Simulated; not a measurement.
# Rh3O2, a composed functional: a self-consistent calculation at fixed positions

Program: an electronic-structure code (development build), plane waves with its own PAW datasets. The cell is a crystal's, with a point defect. It was generated, and needn't be a real material.

## Input

Lengths are in Å, energies in eV and positions fractional. Keys for the starting density, mixing and convergence are left out.

```yaml
crystal:
  lattice:
    - [-5.081664, 2.532093, 2.544271]
    - [2.538383, 0.000331, 2.539043]
    - [2.542987, 2.540676, -0.004272]
  atoms:
    - { symbol: Rh, position: [0.126384, 0.391486, 0.37299] }
    - { symbol: Rh, position: [0.615413, 0.862954, 0.878864] }
    - { symbol: Rh, position: [0.37576, 0.137765, 0.135042] }
    - { symbol: O, position: [0.993527, 0.002495, 0.995976] }
    - { symbol: O, position: [0.499846, 0.506042, 0.509457] }
kpoints:
  mp_grid: { grid: [3, 6, 6], shift: [0.0, 0.0, 0.0] }
magnetization:
  spin_polarized: false
scf:
  occupations: { method: gaussian, width: 0.039 }
  lower_state_search: "off"
hamiltonian:
  pseudopotentials: { kind: paw }
  xc: { exchange: pbe, correlation: pbe }
basis:
  ecutwfc: 420
```

## Result

- Free energy: -20335.4551 eV per cell, -4067.0910 eV per atom (its zero depends on the PAW datasets)
- Energy extrapolated to zero smearing: -20335.4522 eV per cell
- Valence electrons: 63
- k-points at the start of the run: 56
- Spin: not polarised

Electrons near each atom are the smooth valence density's integral over a sphere (radii in Å: Rh 1.40, O 0.95). The spheres may overlap, only waves up to 11 Å⁻¹ are summed, and the values aren't ionic charges.

| Atom | Electrons |
|---|---|
| Rh 1 | 16.24 |
| Rh 2 | 16.33 |
| Rh 3 | 16.65 |
| O 4 | 5.51 |
| O 5 | 5.62 |

Long-wave Fourier components of the smooth valence density, as its integral over the cell times exp(-iG·r), in electrons:

| h k l | d, Å | Re | Im |
|---|---|---|---|
| 1 0 0 | 5.864 | -11.2 | -11.0 |
| 0 0 1 | 3.065 | 7.51 | -8.02 |
| 0 1 0 | 3.064 | 5.72 | -6.74 |
| 1 -1 -1 | 3.064 | 9.33 | -7.32 |
| 1 0 -1 | 2.938 | 8.46 | 10.8 |
| 2 0 0 | 2.932 | 9.69 | -10.0 |
| 0 1 1 | 2.932 | 7.38 | 10.2 |
| 1 -1 0 | 2.931 | 8.45 | 10.8 |
| 1 1 0 | 2.541 | -19.5 | 0.53 |
| 2 -1 -1 | 2.541 | -19.6 | -1.85 |
| 1 0 1 | 2.538 | -19.7 | 0.29 |
| 2 0 -1 | 2.335 | -4.97 | 4.54 |
| 1 1 1 | 2.329 | -3.56 | 5.89 |
| 2 -1 0 | 2.329 | -6.39 | 5.85 |

This state isn't known to be the ground state.
